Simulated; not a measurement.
# RuSc, PBEsol with spin-orbit coupling: a self-consistent calculation at fixed positions

Program: an electronic-structure code (development build), plane waves with its own PAW datasets. The cell is a known structure type with other elements put in, at an estimated volume. It was generated, and needn't be a real material.

## Input

Lengths are in Å, energies in eV and positions fractional. Keys for the starting density, mixing and convergence are left out.

```yaml
crystal:
  lattice:
    - [3.234696, 0.0, 0.0]
    - [0.0, 3.234696, 0.0]
    - [0.0, 0.0, 3.234696]
  atoms:
    - { symbol: Ru, position: [0.0, 0.0, 0.0], spin: 2, spin_axis: [0.0, 0.0, 1.0] }
    - { symbol: Sc, position: [0.5, 0.5, 0.5] }
kpoints:
  mp_grid: { grid: [6, 6, 6], shift: [0.5, 0.5, 0.5] }
magnetization:
  noncollinear: true
  spin_orbit: true
scf:
  occupations: { method: fermi_dirac }
hamiltonian:
  pseudopotentials: { kind: paw_fr }
  xc: pbesol
basis:
  ecutwfc: 420
```

## Result

- Free energy: -7930.3317 eV per cell, -3965.1659 eV per atom (its zero depends on the PAW datasets)
- Energy extrapolated to zero smearing: -7930.2788 eV per cell
- Valence electrons: 27
- k-points at the start of the run: 18
- Spin: spinor wavefunctions, with every site's spin moment under 0.01 μB

Electrons near each atom are the smooth valence density's integral over a sphere (radii in Å: Ru 1.40, Sc 1.40). The spheres may overlap, only waves up to 11 Å⁻¹ are summed, and the values aren't ionic charges.

| Atom | Electrons |
|---|---|
| Ru 1 | 15.11 |
| Sc 2 | 9.81 |

Long-wave Fourier components of the smooth valence density, as its integral over the cell times exp(-iG·r), in electrons:

| h k l | d, Å | Re | Im |
|---|---|---|---|
| 0 0 1 | 3.235 | 3.57 | 0.00 |
| 0 1 0 | 3.235 | 3.57 | 0.00 |
| 1 0 0 | 3.235 | 3.57 | 0.00 |
| 0 1 1 | 2.287 | 11.9 | 0.00 |
| 0 1 -1 | 2.287 | 11.9 | 0.00 |
| 1 0 1 | 2.287 | 11.9 | 0.00 |
| 1 0 -1 | 2.287 | 11.9 | 0.00 |
| 1 1 0 | 2.287 | 11.9 | 0.00 |
| 1 -1 0 | 2.287 | 11.9 | 0.00 |
| 1 1 1 | 1.868 | 1.41 | 0.00 |
| 1 1 -1 | 1.868 | 1.41 | 0.00 |
| 1 -1 1 | 1.868 | 1.41 | 0.00 |
| 1 -1 -1 | 1.868 | 1.41 | 0.00 |
| 0 0 2 | 1.617 | 6.51 | 0.00 |

This state isn't known to be the ground state.
